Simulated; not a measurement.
# S2F2Nd2, r2SCAN: a self-consistent calculation at fixed positions

Program: an electronic-structure code (development build), plane waves with its own PAW datasets. The cell is strained, with displaced atoms. It was generated, and needn't be a real material.

## Input

Lengths are in Å, energies in eV and positions fractional. Keys for the starting density, mixing and convergence are left out.

```yaml
crystal:
  lattice:
    - [3.854154, 0.015989, 0.01509]
    - [0.015989, 3.890753, 0.002359]
    - [0.026495, 0.004141, 6.786014]
  atoms:
    - { symbol: S, position: [0.265349, 0.269904, 0.648947] }
    - { symbol: S, position: [0.787026, 0.77466, 0.323842] }
    - { symbol: F, position: [0.738478, 0.232004, 0.992222] }
    - { symbol: F, position: [0.261488, 0.793845, 0.024744] }
    - { symbol: Nd, position: [0.232478, 0.222177, 0.244323] }
    - { symbol: Nd, position: [0.758498, 0.739597, 0.799107] }
kpoints:
  mp_grid: { grid: [5, 5, 3], shift: [0.5, 0.0, 0.5] }
magnetization:
  spin_polarized: false
scf:
  occupations: { method: fermi_dirac, width: 0.0913 }
  lower_state_search: standard
hamiltonian:
  pseudopotentials: { kind: paw }
  xc: r2scan
basis:
  ecutwfc: 500
```

## Result

- Free energy: -18128.8029 eV per cell, -3021.4672 eV per atom (its zero depends on the PAW datasets)
- Energy extrapolated to zero smearing: -18128.4592 eV per cell
- Valence electrons: 54
- k-points at the start of the run: 38
- Spin: not polarised

Electrons near each atom are the smooth valence density's integral over a sphere (radii in Å: S 1.32, F 0.96, Nd 1.40). The spheres may overlap, only waves up to 11 Å⁻¹ are summed, and the values aren't ionic charges.

| Atom | Electrons |
|---|---|
| S 1 | 5.46 |
| S 2 | 5.54 |
| F 3 | 6.79 |
| F 4 | 6.80 |
| Nd 5 | 11.59 |
| Nd 6 | 11.45 |

Long-wave Fourier components of the smooth valence density, as the integral over the cell of the density times exp(-iG·r), in electrons:

| h k l | d, Å | Re | Im |
|---|---|---|---|
| 0 0 1 | 6.786 | 11.8 | -1.73 |
| 0 1 0 | 3.891 | 3.41 | -0.12 |
| 1 0 0 | 3.854 | 1.04 | -0.06 |
| 0 0 2 | 3.393 | -5.31 | 2.12 |
| 0 1 1 | 3.377 | -5.68 | -0.55 |
| 0 1 -1 | 3.373 | 9.95 | 5.02 |
| 1 0 1 | 3.362 | -11.1 | 1.23 |
| 1 0 -1 | 3.340 | 9.32 | 3.89 |
| 1 1 0 | 2.749 | -5.63 | -1.12 |
| 1 -1 0 | 2.727 | 5.62 | -2.00 |
| 0 1 2 | 2.559 | -3.65 | -0.21 |
| 1 0 2 | 2.557 | -10.5 | 1.31 |
| 0 1 -2 | 2.556 | 5.89 | 0.05 |
| 1 1 1 | 2.554 | 8.30 | -1.81 |

This state isn't known to be the ground state. Spin polarisation was switched off, and a magnetic state may lie much lower.
